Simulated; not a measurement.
# Tb4Al6Si4, a composed functional: a self-consistent calculation at fixed positions

Program: an electronic-structure code (development build), plane waves with its own PAW datasets. The cell is a slab in vacuum. It was generated, and needn't be a real material.

## Input

Lengths are in Å, energies in eV and positions fractional. Keys for the starting density, mixing and convergence are left out.

```yaml
crystal:
  lattice:
    - [4.168592, 0.0, 0.0]
    - [-1.911942, 5.222996, 0.0]
    - [0.0, 0.0, 28.54979893]
  atoms:
    - { symbol: Tb, position: [0.748435, 0.465595, 0.4776173] }
    - { symbol: Tb, position: [0.88883, 0.713339, 0.70227461] }
    - { symbol: Tb, position: [0.452536, 0.900085, 0.4013719] }
    - { symbol: Tb, position: [0.597968, 0.155477, 0.62299582] }
    - { symbol: Al, position: [0.028772, 0.056771, 0.32559483] }
    - { symbol: Al, position: [0.138994, 0.296229, 0.55085486] }
    - { symbol: Al, position: [0.304006, 0.633214, 0.29772539] }
    - { symbol: Al, position: [0.439336, 0.872994, 0.52041953] }
    - { symbol: Al, position: [0.744293, 0.466829, 0.35939583] }
    - { symbol: Al, position: [0.886102, 0.73247, 0.58142706] }
    - { symbol: Si, position: [0.179617, 0.337277, 0.40867216] }
    - { symbol: Si, position: [0.307717, 0.569267, 0.63275066] }
    - { symbol: Si, position: [0.027125, 0.041275, 0.47023789] }
    - { symbol: Si, position: [0.169893, 0.275352, 0.69213967] }
kpoints:
  mp_grid: { grid: [5, 4, 1], shift: [0.5, 0.0, 0.0] }
magnetization:
  spin_polarized: false
scf:
  occupations: { method: fermi_dirac }
hamiltonian:
  pseudopotentials: { kind: paw }
  xc: { exchange: r2scan, correlation: pbe }
efield:
  axis: 3
  dipole_correction: true
basis:
  ecutwfc: 500
```

## Result

- Free energy: -45602.5730 eV per cell, -3257.3266 eV per atom (its zero depends on the PAW datasets)
- Energy extrapolated to zero smearing: -45602.3415 eV per cell
- Valence electrons: 110
- k-points at the start of the run: 11
- Spin: not polarised

Electrons near each atom are the smooth valence density's integral over a sphere (radii in Å: Tb 1.40, Al 1.40, Si 1.40). The spheres may overlap, only waves up to 11 Å⁻¹ are summed, and the values aren't ionic charges.

| Atom | Electrons |
|---|---|
| Tb 1 | 16.85 |
| Tb 2 | 16.73 |
| Tb 3 | 16.84 |
| Tb 4 | 16.84 |
| Al 5 | 1.76 |
| Al 6 | 2.01 |
| Al 7 | 1.69 |
| Al 8 | 2.01 |
| Al 9 | 2.00 |
| Al 10 | 2.00 |
| Si 11 | 3.53 |
| Si 12 | 3.53 |
| Si 13 | 3.53 |
| Si 14 | 3.39 |

Long-wave Fourier components of the smooth valence density, as its integral over the cell times exp(-iG·r), in electrons:

| h k l | d, Å | Re | Im |
|---|---|---|---|
| 0 0 1 | 28.550 | -76.8 | 16.4 |
| 0 0 2 | 14.275 | 12.8 | -6.02 |
| 0 0 3 | 9.517 | 21.3 | -20.9 |
| 0 0 4 | 7.137 | -12.9 | 32.8 |
| 0 0 5 | 5.710 | -3.04 | -19.7 |
| 0 1 0 | 5.223 | 0.17 | 4.79 |
| 0 1 1 | 5.138 | 0.02 | -1.23 |
| 0 1 -1 | 5.138 | 0.28 | 5.91 |
| 0 1 2 | 4.905 | -13.5 | -9.57 |
| 0 1 -2 | 4.905 | 5.42 | -14.4 |
| 0 0 6 | 4.758 | 2.42 | 3.06 |
| 0 1 3 | 4.579 | 33.6 | 8.86 |
| 0 1 -3 | 4.579 | -5.36 | 5.30 |
| 0 1 4 | 4.215 | -37.5 | 3.79 |

This state isn't known to be the ground state.
